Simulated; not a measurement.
# Lu6Pb2, a composed functional: a self-consistent calculation at fixed positions

Program: an electronic-structure code (development build), plane waves with its own PAW datasets. The cell is a known structure type with other elements put in, at an estimated volume. It was generated, and needn't be a real material.

## Input

Lengths are in Å, energies in eV and positions fractional. Keys for the starting density, mixing and convergence are left out.

```yaml
crystal:
  lattice:
    - [5.785334, 0.0, 0.0]
    - [0.0, 5.785334, 0.0]
    - [0.0, 0.0, 5.785334]
  atoms:
    - { symbol: Lu, position: [0.25, 0.0, 0.5] }
    - { symbol: Lu, position: [0.5, 0.75, 0.0] }
    - { symbol: Lu, position: [0.75, 0.0, 0.5] }
    - { symbol: Lu, position: [0.5, 0.25, 0.0] }
    - { symbol: Lu, position: [0.0, 0.5, 0.75] }
    - { symbol: Lu, position: [0.0, 0.5, 0.25] }
    - { symbol: Pb, position: [0.0, 0.0, 0.0] }
    - { symbol: Pb, position: [0.5, 0.5, 0.5] }
kpoints:
  mp_grid: { grid: [2, 2, 2], shift: [0, 0, 0] }
magnetization:
  spin_polarized: false
scf:
  occupations: { method: fermi_dirac }
hamiltonian:
  pseudopotentials: { kind: paw }
  xc:
    exchange: pbe
    correlation: pbe
    exx: { coeff: 0.339, omega: 0.288 }
basis:
  ecutwfc: 420
```

## Result

The hybrid ran on the mesh above. Its free energy and density were then corrected to a 3×3×3 mesh, by adding the change that a PBE run showed between the two meshes.

- Free energy: -112216.7926 eV per cell, -14027.0991 eV per atom (its zero depends on the PAW datasets)
- Valence electrons: 178
- k-points at the start of the run: 4
- Spin: not polarised

Electrons near each atom are the smooth valence density's integral over a sphere (radii in Å: Lu 1.40, Pb 1.40). The spheres may overlap, only waves up to 11 Å⁻¹ are summed, and the values aren't ionic charges.

| Atom | Electrons |
|---|---|
| Lu 1 | 22.99 |
| Lu 2 | 22.99 |
| Lu 3 | 22.99 |
| Lu 4 | 22.99 |
| Lu 5 | 22.99 |
| Lu 6 | 22.99 |
| Pb 7 | 12.32 |
| Pb 8 | 12.32 |

Long-wave Fourier components of the smooth valence density, as its integral over the cell times exp(-iG·r), in electrons:

| h k l | d, Å | Re | Im |
|---|---|---|---|
| 0 1 1 | 4.091 | -20.4 | 0.00 |
| 0 1 -1 | 4.091 | -20.4 | 0.00 |
| 1 0 1 | 4.091 | -20.4 | 0.00 |
| 1 0 -1 | 4.091 | -20.4 | 0.00 |
| 1 1 0 | 4.091 | -20.4 | 0.00 |
| 1 -1 0 | 4.091 | -20.4 | 0.00 |
| 0 0 2 | 2.893 | 48.4 | 0.00 |
| 0 2 0 | 2.893 | 48.4 | 0.00 |
| 2 0 0 | 2.893 | 48.4 | 0.00 |
| 0 1 2 | 2.587 | 62.1 | 0.00 |
| 0 1 -2 | 2.587 | 62.1 | 0.00 |
| 0 2 1 | 2.587 | -62.1 | 0.00 |
| 0 2 -1 | 2.587 | -62.1 | 0.00 |
| 1 0 2 | 2.587 | -62.1 | 0.00 |

This state isn't known to be the ground state.
